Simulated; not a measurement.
# O4K2F2S2Li3Sn3, r2SCAN: a self-consistent calculation at fixed positions

Program: an electronic-structure code (development build), plane waves with its own PAW datasets. The cell is a stack of two films. It was generated, and needn't be a real material.

## Input

Lengths are in Å, energies in eV and positions fractional. Keys for the starting density, mixing and convergence are left out.

```yaml
crystal:
  lattice:
    - [7.278199, -0.307238, -0.072331]
    - [-1.516677, 5.7914, 0.104804]
    - [-0.072999, 0.118406, 7.368851]
  atoms:
    - { symbol: O, position: [0.480708, 0.645672, 0.136625] }
    - { symbol: O, position: [0.937622, 0.298574, 0.046607] }
    - { symbol: O, position: [0.676299, 0.239667, 0.272058] }
    - { symbol: O, position: [0.23136, 0.60053, 0.348613] }
    - { symbol: K, position: [0.292034, 0.255427, 0.137327] }
    - { symbol: K, position: [0.866599, 0.650303, 0.231035] }
    - { symbol: F, position: [0.538998, 0.762294, 0.46982] }
    - { symbol: F, position: [0.99736, 0.994836, 0.434575] }
    - { symbol: S, position: [0.401521, 0.753522, 0.275164] }
    - { symbol: S, position: [0.766299, 0.139222, 0.1051] }
    - { symbol: Li, position: [0.523421, 0.120148, 0.6812] }
    - { symbol: Li, position: [0.848017, 0.57614, 0.687206] }
    - { symbol: Sn, position: [0.840621, 0.076807, 0.850886] }
    - { symbol: Sn, position: [0.510066, 0.595893, 0.864612] }
    - { symbol: Li, position: [0.182697, 0.331654, 0.686585] }
    - { symbol: Sn, position: [0.182056, 0.835037, 0.863312] }
kpoints:
  mp_grid: { grid: [3, 3, 3], shift: [0.5, 0.5, 0.0] }
magnetization:
  spin_polarized: false
scf:
  occupations: { method: fermi_dirac }
  lower_state_search: "off"
hamiltonian:
  pseudopotentials: { kind: paw }
  xc: r2scan
basis:
  ecutwfc: 500
```

## Result

- Free energy: -27515.1186 eV per cell, -1719.6949 eV per atom (its zero depends on the PAW datasets)
- Energy extrapolated to zero smearing: -27515.0292 eV per cell
- Valence electrons: 119
- k-points at the start of the run: 14
- Spin: not polarised

Electrons near each atom are the smooth valence density's integral over a sphere (radii in Å: O 0.95, K 1.40, F 0.96, S 1.32, Li 1.40, Sn 1.40). The spheres may overlap, only waves up to 11 Å⁻¹ are summed, and the values aren't ionic charges.

| Atom | Electrons |
|---|---|
| O 1 | 6.10 |
| O 2 | 6.18 |
| O 3 | 5.73 |
| O 4 | 6.02 |
| K 5 | 7.95 |
| K 6 | 7.91 |
| F 7 | 6.75 |
| F 8 | 6.65 |
| S 9 | 8.48 |
| S 10 | 7.95 |
| Li 11 | 2.48 |
| Li 12 | 2.46 |
| Sn 13 | 12.81 |
| Sn 14 | 12.30 |
| Li 15 | 2.48 |
| Sn 16 | 12.22 |

Long-wave Fourier components of the smooth valence density, as its integral over the cell times exp(-iG·r), in electrons:

| h k l | d, Å | Re | Im |
|---|---|---|---|
| 0 0 1 | 7.365 | 22.4 | -6.07 |
| 1 0 0 | 6.963 | -2.62 | 3.06 |
| 0 1 0 | 5.720 | 2.05 | 11.9 |
| 1 -1 0 | 5.238 | 4.13 | 21.0 |
| 1 0 -1 | 5.086 | -0.03 | -1.19 |
| 1 0 1 | 5.033 | 1.45 | 4.54 |
| 0 1 1 | 4.587 | -5.25 | 1.33 |
| 0 1 -1 | 4.452 | 0.33 | -17.5 |
| 1 -1 -1 | 4.343 | 0.20 | -0.43 |
| 1 -1 1 | 4.197 | -0.81 | 6.95 |
| 1 1 0 | 3.895 | 28.8 | -6.56 |
| 0 0 2 | 3.683 | -12.3 | 19.7 |
| 2 0 0 | 3.481 | 2.98 | 8.94 |
| 1 1 1 | 3.465 | 13.5 | 6.56 |

This state isn't known to be the ground state.
